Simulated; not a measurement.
# S2K2N2, HSE06: a self-consistent calculation at fixed positions

Program: an electronic-structure code (development build), plane waves with its own PAW datasets. The cell is a known structure type with other elements put in, at an estimated volume. It was generated, and needn't be a real material.

## Input

Lengths are in Å, energies in eV and positions fractional. Keys for the starting density, mixing and convergence are left out.

```yaml
crystal:
  lattice:
    - [3.935231, 0.0, 0.0]
    - [-1.967616, 3.408014, 0.0]
    - [0.0, 0.0, 8.981365]
  atoms:
    - { symbol: S, position: [0.3333, 0.6667, 0.25] }
    - { symbol: S, position: [0.6666, 0.3333, 0.75] }
    - { symbol: K, position: [0.0, 0.0, 0.0] }
    - { symbol: K, position: [0.0, 0.0, 0.5] }
    - { symbol: "N", position: [0.3333, 0.6667, 0.75] }
    - { symbol: "N", position: [0.6666, 0.3333, 0.25] }
kpoints:
  mp_grid: { grid: [4, 4, 1], shift: [0, 0, 0] }
magnetization:
  spin_polarized: false
scf:
  occupations: { method: fermi_dirac }
hamiltonian:
  pseudopotentials: { kind: paw }
  xc: hse06
basis:
  ecutwfc: 420
```

## Result

The hybrid ran on the mesh above. Its free energy and density were then corrected to a 5×5×2 mesh, by adding the change that a PBE run showed between the two meshes.

- Free energy: -5644.7811 eV per cell, -940.7969 eV per atom (its zero depends on the PAW datasets)
- Valence electrons: 40
- k-points at the start of the run: 7
- Spin: not polarised

Electrons near each atom are the smooth valence density's integral over a sphere (radii in Å: S 1.32, K 1.40, N 1.02). The spheres may overlap, only waves up to 11 Å⁻¹ are summed, and the values aren't ionic charges.

| Atom | Electrons |
|---|---|
| S 1 | 5.07 |
| S 2 | 5.07 |
| K 3 | 7.85 |
| K 4 | 7.85 |
| N 5 | 4.36 |
| N 6 | 4.36 |

Long-wave Fourier components of the smooth valence density, as its integral over the cell times exp(-iG·r), in electrons:

| h k l | d, Å | Re | Im |
|---|---|---|---|
| 0 0 2 | 4.491 | -3.09 | 0.00 |
| 0 1 0 | 3.408 | 4.27 | 0.00 |
| 1 0 0 | 3.408 | 4.27 | 0.00 |
| 1 -1 0 | 3.408 | 4.27 | 0.00 |
| 0 1 1 | 3.186 | -1.16 | 0.00 |
| 0 1 -1 | 3.186 | 1.16 | 0.00 |
| 1 0 1 | 3.186 | 1.16 | 0.00 |
| 1 0 -1 | 3.186 | -1.16 | 0.00 |
| 1 -1 1 | 3.186 | -1.16 | 0.00 |
| 1 -1 -1 | 3.186 | 1.16 | 0.00 |
| 0 1 2 | 2.715 | 14.2 | 0.00 |
| 0 1 -2 | 2.715 | 14.2 | 0.00 |
| 1 0 2 | 2.715 | 14.2 | 0.00 |
| 1 0 -2 | 2.715 | 14.2 | 0.00 |

This state isn't known to be the ground state.
